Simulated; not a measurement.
# Sr2H2I2, LDA: a self-consistent calculation at fixed positions

Program: an electronic-structure code (development build), plane waves with its own PAW datasets. The cell is a known structure type with other elements put in, at an estimated volume, with no exact symmetry. It was generated, and needn't be a real material.

## Input

Lengths are in Å, energies in eV and positions fractional. Keys for the starting density, mixing and convergence are left out.

```yaml
crystal:
  lattice:
    - [4.21047157, 0.06268221, 0.00128083]
    - [0.06268221, 4.17525717, -0.03951299]
    - [0.00247521, -0.07638581, 8.19259853]
  atoms:
    - { symbol: Sr, position: [0.022866, 0.499892, 0.192632] }
    - { symbol: Sr, position: [0.483201, 0.962994, 0.834562] }
    - { symbol: H, position: [0.015806, 0.003065, 0.018041] }
    - { symbol: H, position: [0.504715, 0.434259, 0.025494] }
    - { symbol: I, position: [0.07824, 0.495891, 0.684269] }
    - { symbol: I, position: [0.487941, 0.960069, 0.286827] }
kpoints:
  mp_grid: { grid: [4, 4, 3], shift: [0.5, 0.0, 0.0] }
magnetization:
  spin_polarized: false
scf:
  occupations: { method: fermi_dirac, width: 0.0459 }
  lower_state_search: "off"
hamiltonian:
  pseudopotentials: { kind: paw }
  xc: lda
basis:
  ecutwfc: 420
```

## Result

- Free energy: -21637.8300 eV per cell, -3606.3050 eV per atom (its zero depends on the PAW datasets)
- Energy extrapolated to zero smearing: -21637.8300 eV per cell
- Valence electrons: 56
- k-points at the start of the run: 24
- Spin: not polarised

Electrons near each atom are the smooth valence density's integral over a sphere (radii in Å: Sr 1.40, H 0.66, I 1.40). The spheres may overlap, only waves up to 11 Å⁻¹ are summed, and the values aren't ionic charges.

| Atom | Electrons |
|---|---|
| Sr 1 | 8.15 |
| Sr 2 | 8.10 |
| H 3 | 0.61 |
| H 4 | 0.61 |
| I 5 | 15.21 |
| I 6 | 15.26 |

Long-wave Fourier components of the smooth valence density, as its integral over the cell times exp(-iG·r), in electrons:

| h k l | d, Å | Re | Im |
|---|---|---|---|
| 0 0 1 | 8.191 | -0.37 | -1.84 |
| 1 0 0 | 4.209 | -1.51 | -8.72 |
| 0 1 0 | 4.173 | -0.51 | 3.92 |
| 0 0 2 | 4.096 | -25.7 | -2.79 |
| 0 1 -1 | 3.747 | 1.04 | 11.7 |
| 1 0 1 | 3.745 | 1.69 | 12.8 |
| 1 0 -1 | 3.742 | -6.44 | -9.20 |
| 0 1 1 | 3.691 | 4.95 | -12.2 |
| 1 1 0 | 3.009 | -26.1 | 0.62 |
| 0 1 -2 | 2.951 | 1.79 | -21.5 |
| 1 0 2 | 2.937 | -1.38 | -13.1 |
| 1 0 -2 | 2.934 | 4.90 | 22.3 |
| 1 -1 0 | 2.920 | -25.7 | 7.45 |
| 0 1 2 | 2.896 | -2.79 | 15.4 |

This state isn't known to be the ground state.
